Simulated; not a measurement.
# S4Sr2, r2SCAN: a self-consistent calculation at fixed positions

Program: an electronic-structure code (development build), plane waves with its own PAW datasets. The cell is disordered. It was generated, and needn't be a real material.

## Input

Lengths are in Å, energies in eV and positions fractional. Keys for the starting density, mixing and convergence are left out.

```yaml
crystal:
  lattice:
    - [5.851144, -1.088797, 1.82482]
    - [0.277004, 4.662161, 0.807505]
    - [0.067758, -0.740378, 5.097312]
  atoms:
    - { symbol: S, position: [0.542214, 0.523498, 0.574003] }
    - { symbol: S, position: [0.710213, 0.737371, 0.893362] }
    - { symbol: S, position: [0.958051, 0.619195, 0.452808] }
    - { symbol: S, position: [0.832858, 0.099235, 0.519724] }
    - { symbol: Sr, position: [0.039536, 0.321755, 0.933285] }
    - { symbol: Sr, position: [0.37486, 0.022617, 0.328515] }
kpoints:
  mp_grid: { grid: [3, 4, 4], shift: [0.5, 0.0, 0.0] }
magnetization:
  spin_polarized: false
scf:
  occupations: { method: fermi_dirac }
  lower_state_search: "off"
hamiltonian:
  pseudopotentials: { kind: paw }
  xc: r2scan
basis:
  ecutwfc: 500
```

## Result

- Free energy: -10735.9298 eV per cell, -1789.3216 eV per atom (its zero depends on the PAW datasets)
- Energy extrapolated to zero smearing: -10735.8619 eV per cell
- Valence electrons: 44
- k-points at the start of the run: 26
- Spin: not polarised

Electrons near each atom are the smooth valence density's integral over a sphere (radii in Å: S 1.32, Sr 1.40). The spheres may overlap, only waves up to 11 Å⁻¹ are summed, and the values aren't ionic charges.

| Atom | Electrons |
|---|---|
| S 1 | 5.30 |
| S 2 | 5.33 |
| S 3 | 5.40 |
| S 4 | 5.34 |
| Sr 5 | 8.06 |
| Sr 6 | 8.03 |

Long-wave Fourier components of the smooth valence density, as the integral over the cell of the density times exp(-iG·r), in electrons:

| h k l | d, Å | Re | Im |
|---|---|---|---|
| 1 0 0 | 5.862 | 3.20 | 4.17 |
| 0 0 1 | 4.860 | -6.09 | 0.59 |
| 0 1 0 | 4.722 | -0.69 | -1.69 |
| 1 0 1 | 4.553 | -1.52 | 1.86 |
| 1 -1 0 | 3.832 | 0.06 | 2.04 |
| 1 1 0 | 3.540 | -7.76 | -6.86 |
| 0 1 1 | 3.480 | -2.26 | -8.33 |
| 0 1 -1 | 3.300 | -2.49 | 4.02 |
| 1 -1 1 | 3.299 | -4.99 | 12.6 |
| 1 1 1 | 3.256 | -5.82 | -1.54 |
| 1 0 -1 | 3.251 | 8.72 | -3.53 |
| 2 0 1 | 2.983 | 5.25 | -6.85 |
| 2 0 0 | 2.931 | 5.21 | 3.33 |
| 1 -1 -1 | 2.784 | 7.26 | 0.95 |

This state isn't known to be the ground state.
